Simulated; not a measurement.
# Bi6S6Ni4, r2SCAN: a self-consistent calculation at fixed positions

Program: an electronic-structure code (development build), plane waves with its own PAW datasets. The cell is a known structure type with other elements put in, then strained and with its atoms displaced. It was generated, and needn't be a real material.

## Input

Lengths are in Å, energies in eV and positions fractional. Keys for the starting density, mixing and convergence are left out.

```yaml
crystal:
  lattice:
    - [0.120347, 4.070382, 0.153524]
    - [4.058328, 0.120347, 0.0036]
    - [2.070608, 1.296542, -20.376054]
  atoms:
    - { symbol: Bi, position: [0.057753, 0.03979, 0.887556] }
    - { symbol: Bi, position: [0.959074, 0.930763, 0.111435] }
    - { symbol: Bi, position: [0.207625, 0.200341, 0.583382] }
    - { symbol: Bi, position: [0.806785, 0.79648, 0.412879] }
    - { symbol: Bi, position: [0.378709, 0.38465, 0.238643] }
    - { symbol: Bi, position: [0.623284, 0.617277, 0.762604] }
    - { symbol: S, position: [0.156515, 0.13169, 0.706277] }
    - { symbol: S, position: [0.855448, 0.839948, 0.290393] }
    - { symbol: S, position: [0.285704, 0.270811, 0.422665] }
    - { symbol: S, position: [0.731065, 0.708902, 0.573811] }
    - { symbol: S, position: [0.475805, 0.475713, 0.044038] }
    - { symbol: S, position: [0.519748, 0.49754, 0.958437] }
    - { symbol: Ni, position: [0.598085, 0.060566, 0.828099] }
    - { symbol: Ni, position: [0.093339, 0.578227, 0.829867] }
    - { symbol: Ni, position: [0.389607, 0.923092, 0.165553] }
    - { symbol: Ni, position: [0.914916, 0.413569, 0.17124] }
kpoints:
  mp_grid: { grid: [5, 5, 1], shift: [0.5, 0.5, 0.0] }
magnetization:
  spin_polarized: false
scf:
  occupations: { method: cold, width: 0.0494 }
  lower_state_search: "off"
hamiltonian:
  pseudopotentials: { kind: paw }
  xc: r2scan
basis:
  ecutwfc: 500
```

## Result

- Free energy: -103275.9381 eV per cell, -6454.7461 eV per atom (its zero depends on the PAW datasets)
- Energy extrapolated to zero smearing: -103275.9383 eV per cell
- Valence electrons: 198
- k-points at the start of the run: 13
- Spin: not polarised

Electrons near each atom are the smooth valence density's integral over a sphere (radii in Å: Bi 1.40, S 1.32, Ni 1.38). The spheres may overlap, only waves up to 11 Å⁻¹ are summed, and the values aren't ionic charges.

| Atom | Electrons |
|---|---|
| Bi 1 | 13.27 |
| Bi 2 | 13.40 |
| Bi 3 | 12.67 |
| Bi 4 | 12.67 |
| Bi 5 | 13.03 |
| Bi 6 | 13.08 |
| S 7 | 5.28 |
| S 8 | 5.30 |
| S 9 | 5.26 |
| S 10 | 5.26 |
| S 11 | 5.81 |
| S 12 | 5.80 |
| Ni 13 | 18.21 |
| Ni 14 | 18.19 |
| Ni 15 | 18.33 |
| Ni 16 | 18.15 |

Long-wave Fourier components of the smooth valence density, as its integral over the cell times exp(-iG·r), in electrons:

| h k l | d, Å | Re | Im |
|---|---|---|---|
| 0 0 1 | 20.410 | 31.7 | -0.18 |
| 0 0 2 | 10.205 | -40.7 | -0.25 |
| 0 0 3 | 6.803 | -72.8 | -1.68 |
| 0 0 4 | 5.103 | -34.5 | -2.26 |
| 0 0 5 | 4.082 | 41.6 | 1.84 |
| 1 0 0 | 4.067 | 8.39 | -3.05 |
| 0 1 1 | 4.034 | 2.83 | 3.00 |
| 0 1 0 | 4.032 | 6.83 | 2.37 |
| 1 0 1 | 4.006 | 1.71 | -3.44 |
| 1 0 -1 | 3.971 | 1.95 | 0.24 |
| 0 1 2 | 3.886 | -1.38 | -0.72 |
| 0 1 -1 | 3.883 | 1.42 | 0.07 |
| 1 0 2 | 3.808 | -4.19 | -0.56 |
| 1 0 -2 | 3.749 | 19.9 | -0.24 |

This state isn't known to be the ground state.
